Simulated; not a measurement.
# YRu2Si2, a composed functional: a self-consistent calculation at fixed positions

Program: an electronic-structure code (development build), plane waves with its own PAW datasets. The cell is strained, with displaced atoms. It was generated, and needn't be a real material.

## Input

Lengths are in Å, energies in eV and positions fractional. Keys for the starting density, mixing and convergence are left out.

```yaml
crystal:
  lattice:
    - [-0.047135, 4.230988, -0.05043]
    - [4.241317, -0.047135, -0.016335]
    - [2.115835, 2.149794, -4.942867]
  atoms:
    - { symbol: "Y", position: [0.973141, 0.049782, 0.989447] }
    - { symbol: Ru, position: [0.704439, 0.291907, 0.452572], spin: 2.0 }
    - { symbol: Ru, position: [0.238681, 0.727133, 0.528202], spin: 2.0 }
    - { symbol: Si, position: [0.370894, 0.39463, 0.226537] }
    - { symbol: Si, position: [0.603014, 0.608009, 0.758244] }
kpoints:
  mp_grid: { grid: [5, 5, 4], shift: [0, 0, 0] }
magnetization:
  spin_polarized: true
scf:
  occupations: { method: methfessel_paxton, width: 0.0913 }
hamiltonian:
  pseudopotentials: { kind: paw }
  xc:
    exchange: pbe
    correlation: pbe
    exx: { coeff: 0.271, omega: 0.211 }
basis:
  ecutwfc: 420
```

## Result

- Free energy: -16888.5666 eV per cell, -3377.7133 eV per atom (its zero depends on the PAW datasets)
- Energy extrapolated to zero smearing: -16888.5672 eV per cell
- Valence electrons: 51
- k-points at the start of the run: 51
- Spin: collinear, with every site's spin moment under 0.01 μB

Electrons near each atom are the smooth valence density's integral over a sphere (radii in Å: Y 1.40, Ru 1.40, Si 1.40). The spheres may overlap, only waves up to 11 Å⁻¹ are summed, and the values aren't ionic charges.

| Atom | Electrons |
|---|---|
| Y 1 | 8.77 |
| Ru 2 | 15.34 |
| Ru 3 | 15.31 |
| Si 4 | 3.88 |
| Si 5 | 3.79 |

Long-wave Fourier components of the smooth valence density, as its integral over the cell times exp(-iG·r), in electrons:

| h k l | d, Å | Re | Im |
|---|---|---|---|
| 0 0 1 | 4.908 | -17.2 | -0.99 |
| 1 0 1 | 3.918 | 11.7 | 3.13 |
| 0 1 1 | 3.904 | 3.03 | -1.77 |
| 0 1 0 | 3.881 | -1.41 | -1.78 |
| 1 0 0 | 3.851 | 1.37 | 0.45 |
| 1 -1 0 | 3.029 | -11.2 | -1.78 |
| 1 1 1 | 2.962 | -11.5 | -3.56 |
| 1 0 2 | 2.618 | -3.91 | -1.32 |
| 0 1 2 | 2.601 | 9.56 | -0.43 |
| 1 -1 1 | 2.591 | 17.3 | 6.43 |
| 0 1 -1 | 2.580 | 11.7 | -2.46 |
| 1 -1 -1 | 2.564 | 20.0 | 4.62 |
| 1 1 2 | 2.561 | 18.9 | 3.57 |
| 1 0 -1 | 2.559 | 2.76 | 0.19 |

This state isn't known to be the ground state.
